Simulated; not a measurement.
# HgSnCu2Se4, r2SCAN: a self-consistent calculation at fixed positions

Program: an electronic-structure code (development build), plane waves with its own PAW datasets. The cell is a known structure type with other elements put in, at an estimated volume. It was generated, and needn't be a real material.

## Input

Lengths are in Å, energies in eV and positions fractional. Keys for the starting density, mixing and convergence are left out.

```yaml
crystal:
  lattice:
    - [0.0, 5.844115, 0.0]
    - [5.844115, 0.0, 0.0]
    - [2.922058, 2.922058, -5.687219]
  atoms:
    - { symbol: Hg, position: [0.0, 0.0, 0.0] }
    - { symbol: Sn, position: [0.5, 0.5, 0.0] }
    - { symbol: Cu, position: [0.25, 0.75, 0.5] }
    - { symbol: Cu, position: [0.75, 0.25, 0.5] }
    - { symbol: Se, position: [0.60342, 0.60342, 0.27356] }
    - { symbol: Se, position: [0.39658, 0.87698, 0.72644] }
    - { symbol: Se, position: [0.12302, 0.12302, 0.27356] }
    - { symbol: Se, position: [0.87698, 0.39658, 0.72644] }
kpoints:
  mp_grid: { grid: [4, 4, 3], shift: [0.0, 0.0, 0.0] }
magnetization:
  spin_polarized: false
scf:
  occupations: { method: tetrahedron }
  lower_state_search: "off"
hamiltonian:
  pseudopotentials: { kind: paw }
  xc: r2scan
basis:
  ecutwfc: 500
```

## Result

- Free energy: -55044.0040 eV per cell, -6880.5005 eV per atom (its zero depends on the PAW datasets)
- Valence electrons: 136
- k-points at the start of the run: 17
- Spin: not polarised

Electrons near each atom are the smooth valence density's integral over a sphere (radii in Å: Hg 1.40, Sn 1.40, Cu 1.40, Se 1.40). The spheres may overlap, only waves up to 11 Å⁻¹ are summed, and the values aren't ionic charges.

| Atom | Electrons |
|---|---|
| Hg 1 | 18.62 |
| Sn 2 | 12.35 |
| Cu 3 | 18.58 |
| Cu 4 | 18.58 |
| Se 5 | 15.17 |
| Se 6 | 15.17 |
| Se 7 | 15.17 |
| Se 8 | 15.17 |

Long-wave Fourier components of the smooth valence density, as its integral over the cell times exp(-iG·r), in electrons:

| h k l | d, Å | Re | Im |
|---|---|---|---|
| 0 0 1 | 5.687 | -14.5 | 0.00 |
| 0 1 0 | 5.198 | 3.38 | 0.00 |
| 0 1 1 | 5.198 | 3.38 | 0.00 |
| 1 0 0 | 5.198 | 3.38 | 0.00 |
| 1 0 1 | 5.198 | 3.38 | 0.00 |
| 1 -1 0 | 4.132 | -7.20 | 0.00 |
| 1 1 1 | 4.132 | -7.20 | 0.00 |
| 1 1 0 | 3.343 | 52.8 | -45.8 |
| 1 1 2 | 3.343 | 52.8 | 45.8 |
| 1 -1 1 | 3.343 | 52.8 | -45.8 |
| 1 -1 -1 | 3.343 | 52.8 | 45.8 |
| 0 1 2 | 3.181 | 7.02 | 0.00 |
| 0 1 -1 | 3.181 | 7.02 | 0.00 |
| 1 0 2 | 3.181 | 7.02 | 0.00 |

This state isn't known to be the ground state.
